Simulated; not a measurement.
# Ba2YO6Re, a composed functional: a self-consistent calculation at fixed positions

Program: an electronic-structure code (development build), plane waves with its own PAW datasets. The cell is strained, with displaced atoms. It was generated, and needn't be a real material.

## Input

Lengths are in Å, energies in eV and positions fractional. Keys for the starting density, mixing and convergence are left out.

```yaml
crystal:
  lattice:
    - [-0.021313, 4.174359, 4.158725]
    - [4.116017, 0.009069, 4.128343]
    - [4.121922, 4.149882, 0.003164]
  atoms:
    - { symbol: Ba, position: [0.25639, 0.247765, 0.246949] }
    - { symbol: Ba, position: [0.750301, 0.757308, 0.749451] }
    - { symbol: "Y", position: [0.509947, 0.491557, 0.499449] }
    - { symbol: O, position: [0.744603, 0.249446, 0.253519] }
    - { symbol: O, position: [0.250958, 0.748223, 0.26253] }
    - { symbol: O, position: [0.242841, 0.75245, 0.746114] }
    - { symbol: O, position: [0.752143, 0.244133, 0.755424] }
    - { symbol: O, position: [0.246287, 0.259172, 0.7505] }
    - { symbol: O, position: [0.742469, 0.746597, 0.255125] }
    - { symbol: Re, position: [0.99717, 0.005174, 0.000328] }
kpoints:
  mp_grid: { grid: [4, 4, 4], shift: [0.0, 0.0, 0.5] }
magnetization:
  spin_polarized: false
scf:
  occupations: { method: fermi_dirac }
  lower_state_search: "off"
hamiltonian:
  pseudopotentials: { kind: paw }
  xc: { exchange: { pbe: 0.1, rpbe: 0.9 }, correlation: vwn5 }
basis:
  ecutwfc: 420
```

## Result

- Free energy: -30383.3769 eV per cell, -3038.3377 eV per atom (its zero depends on the PAW datasets)
- Energy extrapolated to zero smearing: -30383.2751 eV per cell
- Valence electrons: 82
- k-points at the start of the run: 32
- Spin: not polarised

Electrons near each atom are the smooth valence density's integral over a sphere (radii in Å: Ba 1.40, Y 1.40, O 0.95, Re 1.40). The spheres may overlap, only waves up to 11 Å⁻¹ are summed, and the values aren't ionic charges.

| Atom | Electrons |
|---|---|
| Ba 1 | 7.41 |
| Ba 2 | 7.42 |
| Y 3 | 9.92 |
| O 4 | 5.79 |
| O 5 | 5.74 |
| O 6 | 5.74 |
| O 7 | 5.77 |
| O 8 | 5.76 |
| O 9 | 5.76 |
| Re 10 | 13.63 |

Long-wave Fourier components of the smooth valence density, as its integral over the cell times exp(-iG·r), in electrons:

| h k l | d, Å | Re | Im |
|---|---|---|---|
| 1 0 0 | 4.813 | 3.19 | 0.66 |
| 1 1 1 | 4.780 | 2.23 | -0.13 |
| 0 0 1 | 4.776 | 2.87 | -0.05 |
| 0 1 0 | 4.766 | 3.62 | -0.73 |
| 1 0 1 | 4.157 | 17.4 | 1.16 |
| 1 1 0 | 4.142 | 17.3 | 0.51 |
| 0 1 1 | 4.130 | 17.3 | -0.57 |
| 2 1 1 | 2.946 | 10.8 | 0.15 |
| 1 -1 0 | 2.935 | 10.7 | 0.12 |
| 1 0 -1 | 2.934 | 10.7 | -0.81 |
| 1 1 2 | 2.925 | 10.8 | 0.14 |
| 0 1 -1 | 2.922 | 10.7 | -0.94 |
| 1 2 1 | 2.915 | 10.6 | -0.67 |
| 2 0 1 | 2.514 | 2.73 | 0.77 |

This state isn't known to be the ground state.
